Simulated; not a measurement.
# Se2Pd2O6Ir2As4, a composed functional: a self-consistent calculation at fixed positions

Program: an electronic-structure code (development build), plane waves with its own PAW datasets. The cell is a stack of two films. It was generated, and needn't be a real material.

## Input

Lengths are in Å, energies in eV and positions fractional. Keys for the starting density, mixing and convergence are left out.

```yaml
crystal:
  lattice:
    - [6.419888, -0.330823, 0.090765]
    - [-0.322773, 6.206609, 0.047838]
    - [0.101349, 0.054748, 6.976398]
  atoms:
    - { symbol: Se, position: [0.2376, 0.120014, 0.239102] }
    - { symbol: Se, position: [0.708019, 0.504533, 0.162158] }
    - { symbol: Pd, position: [0.982901, 0.758054, 0.472058] }
    - { symbol: Pd, position: [0.487887, 0.791065, 0.469481] }
    - { symbol: O, position: [0.013264, 0.094415, 0.098579] }
    - { symbol: O, position: [0.486555, 0.499479, 0.311252] }
    - { symbol: O, position: [0.920658, 0.517863, 0.318195] }
    - { symbol: O, position: [0.427065, 0.090235, 0.089443] }
    - { symbol: O, position: [0.196608, 0.827443, 0.289048] }
    - { symbol: O, position: [0.724234, 0.777511, 0.110394] }
    - { symbol: Ir, position: [0.546533, 0.723226, 0.780518] }
    - { symbol: Ir, position: [0.080104, 0.213081, 0.799681] }
    - { symbol: As, position: [0.938259, 0.584315, 0.856116] }
    - { symbol: As, position: [0.171417, 0.832569, 0.727798] }
    - { symbol: As, position: [0.674793, 0.050996, 0.855973] }
    - { symbol: As, position: [0.414818, 0.356953, 0.714722] }
kpoints:
  mp_grid: { grid: [3, 3, 3], shift: [0.0, 0.5, 0.0] }
magnetization:
  spin_polarized: false
scf:
  occupations: { method: fermi_dirac }
  lower_state_search: "off"
hamiltonian:
  pseudopotentials: { kind: paw }
  xc: { exchange: { rpbe: 0.76, pbe: 0.24 }, correlation: lyp }
basis:
  ecutwfc: 420
```

## Result

- Free energy: -71603.4207 eV per cell, -4475.2138 eV per atom (its zero depends on the PAW datasets)
- Energy extrapolated to zero smearing: -71603.2541 eV per cell
- Valence electrons: 198
- k-points at the start of the run: 14
- Spin: not polarised

Electrons near each atom are the smooth valence density's integral over a sphere (radii in Å: Se 1.40, Pd 1.40, O 0.95, Ir 1.40, As 1.40). The spheres may overlap, only waves up to 11 Å⁻¹ are summed, and the values aren't ionic charges.

| Atom | Electrons |
|---|---|
| Se 1 | 16.57 |
| Se 2 | 16.52 |
| Pd 3 | 17.92 |
| Pd 4 | 17.40 |
| O 5 | 5.65 |
| O 6 | 5.69 |
| O 7 | 5.76 |
| O 8 | 5.84 |
| O 9 | 5.72 |
| O 10 | 5.68 |
| Ir 11 | 16.34 |
| Ir 12 | 15.92 |
| As 13 | 14.23 |
| As 14 | 14.58 |
| As 15 | 14.11 |
| As 16 | 14.19 |

Long-wave Fourier components of the smooth valence density, as its integral over the cell times exp(-iG·r), in electrons:

| h k l | d, Å | Re | Im |
|---|---|---|---|
| 0 0 1 | 6.973 | 3.83 | 19.0 |
| 1 0 0 | 6.392 | -1.86 | -5.03 |
| 0 1 0 | 6.181 | 3.14 | 31.0 |
| 1 0 1 | 4.784 | 7.64 | 18.4 |
| 1 -1 0 | 4.693 | 18.8 | -22.8 |
| 0 1 1 | 4.667 | 1.16 | -27.8 |
| 1 0 -1 | 4.643 | 0.16 | 18.9 |
| 0 1 -1 | 4.585 | 4.87 | -33.0 |
| 1 1 0 | 4.230 | -14.2 | -26.8 |
| 1 -1 1 | 3.909 | -25.4 | -5.87 |
| 1 -1 -1 | 3.878 | 31.2 | 9.37 |
| 1 1 1 | 3.669 | -33.8 | -6.25 |
| 1 1 -1 | 3.566 | 8.03 | -10.3 |
| 0 0 2 | 3.487 | -44.4 | 17.0 |

This state isn't known to be the ground state.
